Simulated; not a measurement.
# Sb2YbMg2, PBE: a self-consistent calculation at fixed positions

Program: an electronic-structure code (development build), plane waves with its own PAW datasets. The cell is strained, with displaced atoms. It was generated, and needn't be a real material.

## Input

Lengths are in Å, energies in eV and positions fractional. Keys for the starting density, mixing and convergence are left out.

```yaml
crystal:
  lattice:
    - [4.601424, 0.010869, -0.004502]
    - [-2.291299, 3.988453, 0.011615]
    - [-0.007299, 0.017533, 7.460816]
  atoms:
    - { symbol: Sb, position: [0.661879, 0.334135, 0.254125] }
    - { symbol: Sb, position: [0.335872, 0.666508, 0.738714] }
    - { symbol: Yb, position: [0.994379, 0.99936, 0.000984] }
    - { symbol: Mg, position: [0.679388, 0.330654, 0.638032] }
    - { symbol: Mg, position: [0.328788, 0.66371, 0.383108] }
kpoints:
  mp_grid: { grid: [5, 5, 3], shift: [0.0, 0.5, 0.5] }
magnetization:
  spin_polarized: false
scf:
  occupations: { method: fermi_dirac, width: 0.0148 }
  lower_state_search: "off"
hamiltonian:
  pseudopotentials: { kind: paw }
  xc: pbe
basis:
  ecutwfc: 420
```

## Result

- Free energy: -30614.7714 eV per cell, -6122.9543 eV per atom (its zero depends on the PAW datasets)
- Energy extrapolated to zero smearing: -30614.7707 eV per cell
- Valence electrons: 74
- k-points at the start of the run: 38
- Spin: not polarised

Electrons near each atom are the smooth valence density's integral over a sphere (radii in Å: Sb 1.40, Yb 1.40, Mg 1.40). The spheres may overlap, only waves up to 11 Å⁻¹ are summed, and the values aren't ionic charges.

| Atom | Electrons |
|---|---|
| Sb 1 | 13.30 |
| Sb 2 | 13.36 |
| Yb 3 | 21.99 |
| Mg 4 | 9.00 |
| Mg 5 | 9.01 |

Long-wave Fourier components of the smooth valence density, as its integral over the cell times exp(-iG·r), in electrons:

| h k l | d, Å | Re | Im |
|---|---|---|---|
| 0 0 1 | 7.461 | 8.04 | 0.67 |
| 1 0 0 | 3.995 | 0.32 | 0.77 |
| 0 1 0 | 3.994 | -0.06 | -0.03 |
| 1 -1 0 | 3.979 | -0.20 | 0.87 |
| 0 0 2 | 3.730 | -2.99 | -1.11 |
| 0 1 1 | 3.528 | 15.6 | -1.11 |
| 1 0 1 | 3.523 | 30.8 | 1.51 |
| 1 0 -1 | 3.521 | 15.6 | 1.60 |
| 1 -1 -1 | 3.517 | 32.7 | 0.35 |
| 0 1 -1 | 3.514 | 31.7 | -0.61 |
| 1 -1 1 | 3.505 | 15.3 | -1.72 |
| 0 1 2 | 2.733 | 13.7 | 1.61 |
| 1 0 2 | 2.728 | 34.7 | -1.20 |
| 1 -1 -2 | 2.727 | 33.4 | 1.46 |

This state isn't known to be the ground state.
